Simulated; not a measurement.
# Ta2Zn2F8, PBE: a self-consistent calculation at fixed positions

Program: an electronic-structure code (development build), plane waves with its own PAW datasets. The cell is a known structure type with other elements put in, at an estimated volume. It was generated, and needn't be a real material.

## Input

Lengths are in Å, energies in eV and positions fractional. Keys for the starting density, mixing and convergence are left out.

```yaml
crystal:
  lattice:
    - [3.723918, 0.0, 0.0]
    - [1.861959, -6.851933, 0.0]
    - [0.0, 0.0, -5.332855]
  atoms:
    - { symbol: Ta, position: [0.34183, 0.31634, 0.95382] }
    - { symbol: Ta, position: [0.65817, 0.68366, 0.45382] }
    - { symbol: Zn, position: [0.9165, 0.167, 0.4052] }
    - { symbol: Zn, position: [0.0835, 0.833, 0.9052] }
    - { symbol: F, position: [0.8398, 0.3204, 0.687] }
    - { symbol: F, position: [0.1602, 0.6796, 0.187] }
    - { symbol: F, position: [0.0327, 0.9346, 0.5709] }
    - { symbol: F, position: [0.9673, 0.0654, 0.0709] }
    - { symbol: F, position: [0.7999, 0.4002, 0.2131] }
    - { symbol: F, position: [0.2001, 0.5998, 0.7131] }
    - { symbol: F, position: [0.4157, 0.1686, 0.387] }
    - { symbol: F, position: [0.5843, 0.8314, 0.887] }
kpoints:
  mp_grid: { grid: [5, 3, 4], shift: [0.5, 0.0, 0.0] }
magnetization:
  spin_polarized: false
scf:
  occupations: { method: gaussian, width: 0.0684 }
  lower_state_search: "off"
hamiltonian:
  pseudopotentials: { kind: paw }
  xc: pbe
basis:
  ecutwfc: 420
```

## Result

- Free energy: -32961.2246 eV per cell, -2746.7687 eV per atom (its zero depends on the PAW datasets)
- Energy extrapolated to zero smearing: -32961.2002 eV per cell
- Valence electrons: 106
- k-points at the start of the run: 24
- Spin: not polarised

Electrons near each atom are the smooth valence density's integral over a sphere (radii in Å: Ta 1.40, Zn 1.40, F 0.96). The spheres may overlap, only waves up to 11 Å⁻¹ are summed, and the values aren't ionic charges.

| Atom | Electrons |
|---|---|
| Ta 1 | 10.82 |
| Ta 2 | 10.82 |
| Zn 3 | 13.12 |
| Zn 4 | 13.12 |
| F 5 | 6.75 |
| F 6 | 6.75 |
| F 7 | 6.79 |
| F 8 | 6.79 |
| F 9 | 6.75 |
| F 10 | 6.75 |
| F 11 | 6.79 |
| F 12 | 6.79 |

Long-wave Fourier components of the smooth valence density, as its integral over the cell times exp(-iG·r), in electrons:

| h k l | d, Å | Re | Im |
|---|---|---|---|
| 0 1 0 | 6.852 | 4.35 | 0.00 |
| 0 1 1 | 4.208 | -10.7 | 5.02 |
| 0 1 -1 | 4.208 | 10.7 | 5.02 |
| 1 0 0 | 3.594 | 18.4 | 0.00 |
| 1 1 0 | 3.594 | 18.4 | 0.00 |
| 0 2 0 | 3.426 | -20.8 | 0.00 |
| 1 0 1 | 2.980 | 6.72 | -12.4 |
| 1 0 -1 | 2.980 | -6.72 | -12.4 |
| 1 1 1 | 2.980 | -6.72 | 12.4 |
| 1 1 -1 | 2.980 | 6.72 | 12.4 |
| 1 2 0 | 2.886 | 2.09 | 0.00 |
| 1 -1 0 | 2.886 | 2.09 | 0.00 |
| 0 2 1 | 2.882 | -17.5 | 19.6 |
| 0 2 -1 | 2.882 | 17.5 | 19.6 |

This state isn't known to be the ground state.
